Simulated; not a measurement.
# NiSnF6, PBE +U: a self-consistent calculation at fixed positions

Program: an electronic-structure code (development build), plane waves with its own PAW datasets. The cell is strained, with displaced atoms. It was generated, and needn't be a real material.

## Input

Lengths are in Å, energies in eV and positions fractional. Keys for the starting density, mixing and convergence are left out.

```yaml
crystal:
  lattice:
    - [2.614782, 4.502018, -0.002231]
    - [-2.571698, 4.477143, -0.001058]
    - [-2.587103, 1.482395, 4.65091]
  atoms:
    - { symbol: Ni, position: [0.498192, 0.020708, 0.492354] }
    - { symbol: Sn, position: [0.964727, 0.026675, 0.986314] }
    - { symbol: F, position: [0.406005, 0.576439, 0.20209] }
    - { symbol: F, position: [0.012476, 0.173016, 0.261419] }
    - { symbol: F, position: [0.793341, 0.800343, 0.228344] }
    - { symbol: F, position: [0.587326, 0.424676, 0.781791] }
    - { symbol: F, position: [0.994452, 0.77898, 0.763844] }
    - { symbol: F, position: [0.178579, 0.23057, 0.72841] }
kpoints:
  mp_grid: { grid: [4, 5, 4], shift: [0.5, 0.0, 0.0] }
magnetization:
  spin_polarized: true
scf:
  occupations: { method: fermi_dirac }
hamiltonian:
  pseudopotentials: { kind: paw }
  xc: pbe
  hubbard:
    projectors: all-electron-ortho-atomic
    sites: [{ species: Ni, l: d, u_eff: 5.91 }]
basis:
  ecutwfc: 420
```

## Result

- Free energy: -16711.4117 eV per cell, -2088.9265 eV per atom (its zero depends on the PAW datasets)
- Energy extrapolated to zero smearing: -16711.4117 eV per cell
- Valence electrons: 74
- k-points at the start of the run: 40
- Spin: collinear
- Total spin moment of the cell: about 2.0 μB

Electrons near each atom are the smooth valence density's integral over a sphere (radii in Å: Ni 1.38, Sn 1.40, F 0.96). The spheres may overlap, only waves up to 11 Å⁻¹ are summed, and the values aren't ionic charges. The spin moments are the program's own, from other spheres that don't overlap.

| Atom | Electrons | Spin moment, μB |
|---|---|---|
| Ni 1 | 16.37 | 1.83 |
| Sn 2 | 13.16 | 0.00 |
| F 3 | 6.68 | 0.02 |
| F 4 | 6.68 | 0.02 |
| F 5 | 6.75 | 0.01 |
| F 6 | 6.81 | 0.01 |
| F 7 | 6.65 | 0.02 |
| F 8 | 6.69 | 0.02 |

Eigenvalues of the Hubbard occupation matrices (spin up; spin down):

- Ni 1 3d: 1.00 1.00 1.00 1.00 1.00; 0.06 0.07 1.00 1.00 1.00

Long-wave Fourier components of the smooth valence density, as the integral over the cell of the density times exp(-iG·r), in electrons:

| h k l | d, Å | Re | Im |
|---|---|---|---|
| 0 0 1 | 4.651 | -1.65 | 0.28 |
| 1 0 0 | 4.290 | 1.21 | 1.89 |
| 1 1 0 | 4.275 | 0.50 | 3.08 |
| 0 1 1 | 4.259 | -1.74 | 0.22 |
| 1 0 -1 | 3.789 | 17.0 | 1.20 |
| 1 1 1 | 3.774 | 22.6 | 0.79 |
| 0 1 0 | 3.765 | 19.3 | -3.05 |
| 1 0 1 | 2.758 | 21.3 | 4.71 |
| 1 1 -1 | 2.755 | 25.9 | 0.48 |
| 0 1 2 | 2.751 | 24.8 | 0.25 |
| 2 1 0 | 2.603 | 5.35 | -0.11 |
| 1 -1 -1 | 2.593 | 4.12 | 4.40 |
| 1 2 1 | 2.582 | 7.94 | -3.97 |
| 1 0 -2 | 2.374 | -8.47 | -0.08 |

This state isn't known to be the ground state.
